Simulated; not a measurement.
# Hg2Yb, PBE +U: a self-consistent calculation at fixed positions

Program: an electronic-structure code (development build), plane waves with its own PAW datasets. The cell is strained, with displaced atoms. It was generated, and needn't be a real material.

## Input

Lengths are in Å, energies in eV and positions fractional. Keys for the starting density, mixing and convergence are left out.

```yaml
crystal:
  lattice:
    - [2.518325, 4.165011, -0.086178]
    - [-2.415996, 4.105931, 0.045858]
    - [-0.095305, -0.016803, 3.587757]
  atoms:
    - { symbol: Hg, position: [0.315846, 0.321681, 0.458355] }
    - { symbol: Hg, position: [0.659598, 0.657664, 0.511059] }
    - { symbol: Yb, position: [0.007694, 0.016708, 0.96947] }
kpoints:
  mp_grid: { grid: [4, 4, 5], shift: [0.0, 0.0, 0.0] }
magnetization:
  spin_polarized: true
scf:
  occupations: { method: cold, width: 0.0871 }
hamiltonian:
  pseudopotentials: { kind: paw }
  xc: pbe
  hubbard:
    projectors: all-electron-ortho-atomic
    sites: [{ species: Yb, l: f, u_eff: 3.16 }]
basis:
  ecutwfc: 420
```

## Result

- Free energy: -41422.7815 eV per cell, -13807.5938 eV per atom (its zero depends on the PAW datasets)
- Energy extrapolated to zero smearing: -41422.7819 eV per cell
- Valence electrons: 64
- k-points at the start of the run: 42
- Spin: collinear, with every site's spin moment under 0.01 μB

Electrons near each atom are the smooth valence density's integral over a sphere (radii in Å: Hg 1.40, Yb 1.40). The spheres may overlap, only waves up to 11 Å⁻¹ are summed, and the values aren't ionic charges.

| Atom | Electrons |
|---|---|
| Hg 1 | 18.69 |
| Hg 2 | 18.69 |
| Yb 3 | 22.06 |

Eigenvalues of the Hubbard occupation matrices (spin up; spin down):

- Yb 3 4f: 0.99 0.99 0.99 0.99 0.99 0.99 1.00; 0.99 0.99 0.99 0.99 0.99 0.99 1.00

Long-wave Fourier components of the smooth valence density, as the integral over the cell of the density times exp(-iG·r), in electrons:

| h k l | d, Å | Re | Im |
|---|---|---|---|
| 1 0 0 | 4.279 | 4.68 | -2.09 |
| 0 1 0 | 4.189 | 3.91 | -3.03 |
| 1 1 0 | 4.134 | 2.62 | -5.30 |
| 0 0 1 | 3.584 | -10.2 | 0.76 |
| 1 0 -1 | 2.818 | 29.8 | -4.05 |
| 0 1 1 | 2.780 | 23.6 | 2.65 |
| 1 1 -1 | 2.720 | 23.5 | -4.83 |
| 1 1 1 | 2.697 | 30.1 | 4.17 |
| 1 0 1 | 2.681 | 22.3 | 3.44 |
| 0 1 -1 | 2.670 | 28.8 | -4.91 |
| 1 -1 0 | 2.464 | 34.9 | 1.07 |
| 2 1 0 | 2.430 | 33.6 | 1.50 |
| 1 2 0 | 2.381 | 32.8 | 0.44 |
| 2 0 0 | 2.139 | 3.42 | -2.71 |

This state isn't known to be the ground state.
